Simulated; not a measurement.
# CdV3Rh3BLu, PBE: a self-consistent calculation at fixed positions

Program: an electronic-structure code (development build), plane waves with its own PAW datasets. The cell is a stack of two films. It was generated, and needn't be a real material.

## Input

Lengths are in Å, energies in eV and positions fractional. Keys for the starting density, mixing and convergence are left out.

```yaml
crystal:
  lattice:
    - [4.416992, 0.024673, 0.063078]
    - [0.024673, 4.647165, -0.06194]
    - [0.140293, -0.137762, 10.319956]
  atoms:
    - { symbol: Cd, position: [0.027668, 0.655526, 0.448393] }
    - { symbol: V, position: [0.056902, 0.185717, 0.153169] }
    - { symbol: V, position: [0.50898, 0.141767, 0.434695] }
    - { symbol: V, position: [0.595959, 0.683855, 0.140762] }
    - { symbol: Rh, position: [0.461519, 0.621484, 0.857884] }
    - { symbol: Rh, position: [0.98403, 0.11168, 0.855856] }
    - { symbol: Rh, position: [0.960188, 0.549131, 0.664041] }
    - { symbol: B, position: [0.991519, 0.554579, 0.874216] }
    - { symbol: Lu, position: [0.494902, 0.056212, 0.69186] }
kpoints:
  mp_grid: { grid: [4, 4, 2], shift: [0.0, 0.5, 0.5] }
magnetization:
  spin_polarized: false
scf:
  occupations: { method: fermi_dirac }
  lower_state_search: "off"
hamiltonian:
  pseudopotentials: { kind: paw }
  xc: pbe
basis:
  ecutwfc: 420
```

## Result

- Free energy: -51078.5116 eV per cell, -5675.3902 eV per atom (its zero depends on the PAW datasets)
- Energy extrapolated to zero smearing: -51078.1902 eV per cell
- Valence electrons: 138
- k-points at the start of the run: 16
- Spin: not polarised

Electrons near each atom are the smooth valence density's integral over a sphere (radii in Å: Cd 1.40, V 1.40, Rh 1.40, B 1.15, Lu 1.40). The spheres may overlap, only waves up to 11 Å⁻¹ are summed, and the values aren't ionic charges.

| Atom | Electrons |
|---|---|
| Cd 1 | 18.85 |
| V 2 | 11.46 |
| V 3 | 11.58 |
| V 4 | 11.46 |
| Rh 5 | 16.17 |
| Rh 6 | 16.16 |
| Rh 7 | 16.28 |
| B 8 | 2.78 |
| Lu 9 | 22.96 |

Long-wave Fourier components of the smooth valence density, as its integral over the cell times exp(-iG·r), in electrons:

| h k l | d, Å | Re | Im |
|---|---|---|---|
| 0 0 1 | 10.314 | -9.35 | 33.1 |
| 0 0 2 | 5.157 | -14.1 | 0.78 |
| 0 1 0 | 4.646 | 2.05 | 3.94 |
| 1 0 0 | 4.415 | 2.11 | 0.93 |
| 0 1 -1 | 4.279 | -1.67 | -9.82 |
| 0 1 1 | 4.194 | 4.00 | 2.57 |
| 1 0 1 | 4.101 | -3.65 | -7.19 |
| 1 0 -1 | 4.019 | -3.72 | 9.45 |
| 0 1 -2 | 3.499 | -7.09 | 12.5 |
| 0 0 3 | 3.438 | -22.2 | -23.5 |
| 0 1 2 | 3.406 | -15.0 | 6.06 |
| 1 0 2 | 3.402 | 18.8 | 3.16 |
| 1 0 -2 | 3.308 | 4.74 | -7.48 |
| 1 1 0 | 3.219 | -22.4 | -2.50 |

This state isn't known to be the ground state.
